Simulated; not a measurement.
# Nb2S2C, a composed functional: a self-consistent calculation at fixed positions

Program: an electronic-structure code (development build), plane waves with its own PAW datasets. The cell is strained, with displaced atoms. It was generated, and needn't be a real material.

## Input

Lengths are in Å, energies in eV and positions fractional. Keys for the starting density, mixing and convergence are left out.

```yaml
crystal:
  lattice:
    - [1.650102, 2.847605, -0.006152]
    - [-1.681906, 2.865967, -0.006418]
    - [0.011291, -1.92334, 8.638245]
  atoms:
    - { symbol: Nb, position: [0.410559, 0.352551, 0.113735] }
    - { symbol: Nb, position: [0.705055, 0.624837, 0.88876] }
    - { symbol: S, position: [0.192431, 0.212525, 0.67284] }
    - { symbol: S, position: [0.789928, 0.725229, 0.309762] }
    - { symbol: C, position: [0.007445, 0.96867, 0.014994] }
kpoints:
  mp_grid: { grid: [4, 4, 1], shift: [0, 0, 0] }
magnetization:
  spin_polarized: false
scf:
  occupations: { method: fermi_dirac }
hamiltonian:
  pseudopotentials: { kind: paw }
  xc:
    exchange: pbe
    correlation: pbe
    exx: { coeff: 0.166, omega: 0.323 }
basis:
  ecutwfc: 420
```

## Result

The hybrid ran on the mesh above. Its free energy and density were then corrected to a 6×6×2 mesh, by adding the change that a PBE run showed between the two meshes.

- Free energy: -11165.3293 eV per cell, -2233.0659 eV per atom (its zero depends on the PAW datasets)
- Valence electrons: 42
- k-points at the start of the run: 10
- Spin: not polarised

Electrons near each atom are the smooth valence density's integral over a sphere (radii in Å: Nb 1.40, S 1.32, C 1.06). The spheres may overlap, only waves up to 11 Å⁻¹ are summed, and the values aren't ionic charges.

| Atom | Electrons |
|---|---|
| Nb 1 | 11.97 |
| Nb 2 | 11.78 |
| S 3 | 5.19 |
| S 4 | 5.32 |
| C 5 | 4.34 |

Long-wave Fourier components of the smooth valence density, as its integral over the cell times exp(-iG·r), in electrons:

| h k l | d, Å | Re | Im |
|---|---|---|---|
| 0 0 1 | 8.634 | 17.2 | -0.75 |
| 0 0 2 | 4.317 | 0.81 | -1.21 |
| 0 0 3 | 2.878 | 0.13 | 0.27 |
| 0 1 0 | 2.874 | -5.98 | -0.10 |
| 1 0 0 | 2.846 | -3.42 | 2.71 |
| 1 1 -1 | 2.841 | -7.09 | 3.50 |
| 0 1 -1 | 2.824 | -2.22 | 0.00 |
| 1 0 -1 | 2.798 | -1.57 | -0.20 |
| 1 1 0 | 2.787 | -4.46 | 0.06 |
| 0 1 1 | 2.639 | -5.80 | 0.38 |
| 1 1 -2 | 2.618 | -5.61 | 4.41 |
| 1 0 1 | 2.618 | -5.36 | 4.09 |
| 0 1 -2 | 2.528 | 11.4 | 1.55 |
| 1 0 -2 | 2.509 | 10.7 | -2.41 |

This state isn't known to be the ground state.
